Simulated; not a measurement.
# CrN2Cl2, PBE with spin-orbit coupling: a self-consistent calculation at fixed positions

Program: an electronic-structure code (development build), plane waves with its own PAW datasets. The cell is a known structure type with other elements put in, at an estimated volume. It was generated, and needn't be a real material.

## Input

Lengths are in Å, energies in eV and positions fractional. Keys for the starting density, mixing and convergence are left out.

```yaml
crystal:
  lattice:
    - [3.9356, 3.988901, 0.0]
    - [3.9356, -3.988901, 0.0]
    - [0.0, 0.0, -3.810752]
  atoms:
    - { symbol: Cr, position: [0.0, 0.0, 0.0], spin: 3, spin_axis: [0.46049, -0.26788, 0.84628] }
    - { symbol: "N", position: [0.25, 0.75, 0.0] }
    - { symbol: "N", position: [0.75, 0.25, 0.0] }
    - { symbol: Cl, position: [0.226, 0.226, 0.5] }
    - { symbol: Cl, position: [0.774, 0.774, 0.5] }
kpoints:
  mp_grid: { grid: [3, 3, 5], shift: [0.5, 0.5, 0.5] }
magnetization:
  noncollinear: true
  spin_orbit: true
scf:
  occupations: { method: cold, width: 0.0901 }
hamiltonian:
  pseudopotentials: { kind: paw_fr }
  xc: pbe
basis:
  ecutwfc: 420
```

## Result

- Free energy: -6299.6782 eV per cell, -1259.9356 eV per atom (its zero depends on the PAW datasets)
- Energy extrapolated to zero smearing: -6299.6782 eV per cell
- Valence electrons: 38
- k-points at the start of the run: 23
- Spin: spinor wavefunctions
- Total spin moment of the cell: about (-0.9, 0.5, -1.7) μB

Electrons near each atom are the smooth valence density's integral over a sphere (radii in Å: Cr 1.40, N 1.02, Cl 1.28). The spheres may overlap, only waves up to 11 Å⁻¹ are summed, and the values aren't ionic charges. The spin moments are the program's own, under a smooth weight round each atom that overlaps its neighbours', so an atom can show some of a neighbour's spin and they needn't add up to the total.

| Atom | Electrons | Spin moment (x, y, z), μB |
|---|---|---|
| Cr 1 | 13.16 | 1.04, -0.61, 1.92 |
| N 2 | 4.23 | -0.80, 0.47, -1.48 |
| N 3 | 4.23 | -0.80, 0.47, -1.48 |
| Cl 4 | 6.10 | -0.06, 0.03, -0.11 |
| Cl 5 | 6.10 | -0.06, 0.03, -0.11 |

Long-wave Fourier components of the smooth valence density, as its integral over the cell times exp(-iG·r), in electrons:

| h k l | d, Å | Re | Im |
|---|---|---|---|
| 0 1 0 | 5.603 | 13.8 | 0.00 |
| 1 0 0 | 5.603 | 13.8 | 0.00 |
| 1 -1 0 | 3.989 | 12.3 | 0.00 |
| 1 1 0 | 3.936 | 9.44 | 0.00 |
| 0 0 1 | 3.811 | 8.90 | 0.00 |
| 0 1 1 | 3.151 | 8.39 | 0.00 |
| 0 1 -1 | 3.151 | 8.39 | 0.00 |
| 1 0 1 | 3.151 | 8.39 | 0.00 |
| 1 0 -1 | 3.151 | 8.39 | 0.00 |
| 0 2 0 | 2.801 | -3.04 | 0.00 |
| 2 0 0 | 2.801 | -3.04 | 0.00 |
| 1 -1 1 | 2.755 | -3.23 | 0.00 |
| 1 -1 -1 | 2.755 | -3.23 | 0.00 |
| 1 1 1 | 2.738 | 20.5 | 0.00 |

This state isn't known to be the ground state.
